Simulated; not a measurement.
# Zr2LuGe2, PBE: a self-consistent calculation at fixed positions

Program: an electronic-structure code (development build), plane waves with its own PAW datasets. The cell is a known structure type with other elements put in, at an estimated volume. It was generated, and needn't be a real material.

## Input

Lengths are in Å, energies in eV and positions fractional. Keys for the starting density, mixing and convergence are left out.

```yaml
crystal:
  lattice:
    - [4.245937, 0.0, 0.0]
    - [-2.122968, 3.677094, 0.0]
    - [0.0, 0.0, 6.751652]
  atoms:
    - { symbol: Zr, position: [0.3333, 0.6667, 0.6415] }
    - { symbol: Zr, position: [0.6667, 0.3333, 0.3585] }
    - { symbol: Lu, position: [0.0, 0.0, 0.0] }
    - { symbol: Ge, position: [0.3333, 0.6667, 0.25137] }
    - { symbol: Ge, position: [0.6667, 0.3333, 0.74863] }
kpoints:
  mp_grid: { grid: [5, 5, 3], shift: [0.0, 0.0, 0.0] }
magnetization:
  spin_polarized: false
scf:
  occupations: { method: fermi_dirac }
  lower_state_search: "off"
hamiltonian:
  pseudopotentials: { kind: paw }
  xc: pbe
basis:
  ecutwfc: 420
```

## Result

- Free energy: -31691.5485 eV per cell, -6338.3097 eV per atom (its zero depends on the PAW datasets)
- Energy extrapolated to zero smearing: -31691.4715 eV per cell
- Valence electrons: 77
- k-points at the start of the run: 24
- Spin: not polarised

Electrons near each atom are the smooth valence density's integral over a sphere (radii in Å: Zr 1.40, Lu 1.40, Ge 1.40). The spheres may overlap, only waves up to 11 Å⁻¹ are summed, and the values aren't ionic charges.

| Atom | Electrons |
|---|---|
| Zr 1 | 10.36 |
| Zr 2 | 10.36 |
| Lu 3 | 22.85 |
| Ge 4 | 13.49 |
| Ge 5 | 13.49 |

Long-wave Fourier components of the smooth valence density, as its integral over the cell times exp(-iG·r), in electrons:

| h k l | d, Å | Re | Im |
|---|---|---|---|
| 0 0 1 | 6.752 | 9.65 | 0.00 |
| 0 1 0 | 3.677 | 0.93 | 0.00 |
| 1 0 0 | 3.677 | 0.93 | 0.00 |
| 1 -1 0 | 3.677 | 0.91 | 0.00 |
| 0 0 2 | 3.376 | -5.25 | 0.00 |
| 0 1 1 | 3.229 | 31.0 | 0.00 |
| 0 1 -1 | 3.229 | 13.1 | 0.00 |
| 1 0 1 | 3.229 | 13.1 | 0.00 |
| 1 0 -1 | 3.229 | 31.0 | 0.00 |
| 1 -1 1 | 3.229 | 31.0 | 0.00 |
| 1 -1 -1 | 3.229 | 13.1 | 0.00 |
| 0 1 2 | 2.487 | 32.3 | 0.00 |
| 0 1 -2 | 2.487 | 17.2 | 0.00 |
| 1 0 2 | 2.487 | 17.2 | 0.00 |

This state isn't known to be the ground state.
